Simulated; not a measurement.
# Zn4AgAu2, LDA: a self-consistent calculation at fixed positions

Program: an electronic-structure code (development build), plane waves with its own PAW datasets. The cell is a crystal's, with a point defect. It was generated, and needn't be a real material.

## Input

Lengths are in Å, energies in eV and positions fractional. Keys for the starting density, mixing and convergence are left out.

```yaml
crystal:
  lattice:
    - [-3.178568, 6.268268, 3.198154]
    - [3.168039, -0.013678, 3.214981]
    - [3.205555, 3.173225, -0.051194]
  atoms:
    - { symbol: Zn, position: [0.139608, 0.413272, 0.193379] }
    - { symbol: Zn, position: [0.640209, 0.850398, 0.23718] }
    - { symbol: Zn, position: [0.339717, 0.145195, 0.781062] }
    - { symbol: Zn, position: [0.887938, 0.718788, 0.688558] }
    - { symbol: Ag, position: [0.500933, 0.558387, 0.975757] }
    - { symbol: Au, position: [0.263491, 0.724773, 0.519603] }
    - { symbol: Au, position: [0.746161, 0.246854, 0.500679] }
kpoints:
  mp_grid: { grid: [3, 5, 5], shift: [0.0, 0.0, 0.0] }
magnetization:
  spin_polarized: false
scf:
  occupations: { method: tetrahedron }
  lower_state_search: "off"
hamiltonian:
  pseudopotentials: { kind: paw }
  xc: lda
basis:
  ecutwfc: 420
```

## Result

- Free energy: -46172.7693 eV per cell, -6596.1099 eV per atom (its zero depends on the PAW datasets)
- Valence electrons: 105
- k-points at the start of the run: 38
- Spin: not polarised

Electrons near each atom are the smooth valence density's integral over a sphere (radii in Å: Zn 1.40, Ag 1.40, Au 1.40). The spheres may overlap, only waves up to 11 Å⁻¹ are summed, and the values aren't ionic charges.

| Atom | Electrons |
|---|---|
| Zn 1 | 11.17 |
| Zn 2 | 11.23 |
| Zn 3 | 11.26 |
| Zn 4 | 11.12 |
| Ag 5 | 18.11 |
| Au 6 | 17.92 |
| Au 7 | 17.84 |

Long-wave Fourier components of the smooth valence density, as its integral over the cell times exp(-iG·r), in electrons:

| h k l | d, Å | Re | Im |
|---|---|---|---|
| 1 0 0 | 7.337 | -16.9 | -2.02 |
| 0 1 0 | 3.891 | -14.2 | 9.65 |
| 1 0 1 | 3.853 | -10.7 | -6.20 |
| 0 1 1 | 3.838 | -12.8 | 3.09 |
| 0 0 1 | 3.740 | -10.9 | 3.72 |
| 1 -1 0 | 3.682 | -4.84 | 9.68 |
| 2 0 0 | 3.668 | -18.6 | 0.78 |
| 1 1 1 | 3.661 | -18.3 | -2.68 |
| 1 1 0 | 3.236 | 4.66 | 3.59 |
| 1 -1 -1 | 3.189 | 4.64 | 0.42 |
| 2 0 1 | 3.157 | 2.92 | -5.74 |
| 1 0 -1 | 2.977 | -16.7 | -5.04 |
| 2 1 1 | 2.905 | -12.2 | -0.44 |
| 2 -1 0 | 2.903 | -9.84 | -3.36 |

This state isn't known to be the ground state.
